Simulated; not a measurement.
# GaNiZr, r2SCAN: a self-consistent calculation at fixed positions

Program: an electronic-structure code (development build), plane waves with its own PAW datasets. The cell is a known structure type with other elements put in, then strained and with its atoms displaced. It was generated, and needn't be a real material.

## Input

Lengths are in Å, energies in eV and positions fractional. Keys for the starting density, mixing and convergence are left out.

```yaml
crystal:
  lattice:
    - [0.112797, 2.980173, 2.843544]
    - [2.809479, 0.127963, 2.828378]
    - [2.875419, 3.030947, 0.062023]
  atoms:
    - { symbol: Ga, position: [0.210803, 0.188676, 0.298575] }
    - { symbol: Ni, position: [0.608228, 0.412436, 0.538969] }
    - { symbol: Zr, position: [0.984779, 0.945686, 0.992927] }
kpoints:
  mp_grid: { grid: [6, 6, 6], shift: [0.5, 0.0, 0.5] }
magnetization:
  spin_polarized: false
scf:
  occupations: { method: fermi_dirac }
  lower_state_search: "off"
hamiltonian:
  pseudopotentials: { kind: paw }
  xc: r2scan
basis:
  ecutwfc: 500
```

## Result

- Free energy: -13828.6120 eV per cell, -4609.5373 eV per atom (its zero depends on the PAW datasets)
- Energy extrapolated to zero smearing: -13828.5668 eV per cell
- Valence electrons: 43
- k-points at the start of the run: 108
- Spin: not polarised

Electrons near each atom are the smooth valence density's integral over a sphere (radii in Å: Ga 1.40, Ni 1.38, Zr 1.40). The spheres may overlap, only waves up to 11 Å⁻¹ are summed, and the values aren't ionic charges.

| Atom | Electrons |
|---|---|
| Ga 1 | 13.42 |
| Ni 2 | 18.33 |
| Zr 3 | 10.45 |

Long-wave Fourier components of the smooth valence density, as the integral over the cell of the density times exp(-iG·r), in electrons:

| h k l | d, Å | Re | Im |
|---|---|---|---|
| 1 1 1 | 3.396 | -10.5 | 17.7 |
| 0 0 1 | 3.299 | -10.2 | -5.38 |
| 1 0 0 | 3.222 | -2.26 | 0.40 |
| 0 1 0 | 3.203 | -2.44 | -14.0 |
| 1 0 1 | 2.936 | 4.77 | -9.48 |
| 1 1 0 | 2.804 | 10.9 | -4.62 |
| 0 1 1 | 2.782 | 8.75 | 5.30 |
| 1 1 2 | 2.085 | 18.9 | -4.44 |
| 2 1 1 | 2.055 | 13.9 | -3.68 |
| 0 1 -1 | 2.002 | 15.6 | 12.8 |
| 1 2 1 | 1.990 | 17.6 | 8.60 |
| 1 -1 0 | 1.960 | 13.0 | -11.3 |
| 1 0 -1 | 1.960 | 18.0 | -0.66 |
| 2 1 2 | 1.802 | 1.25 | 4.59 |

This state isn't known to be the ground state. Spin polarisation was switched off, and a magnetic state may lie much lower.
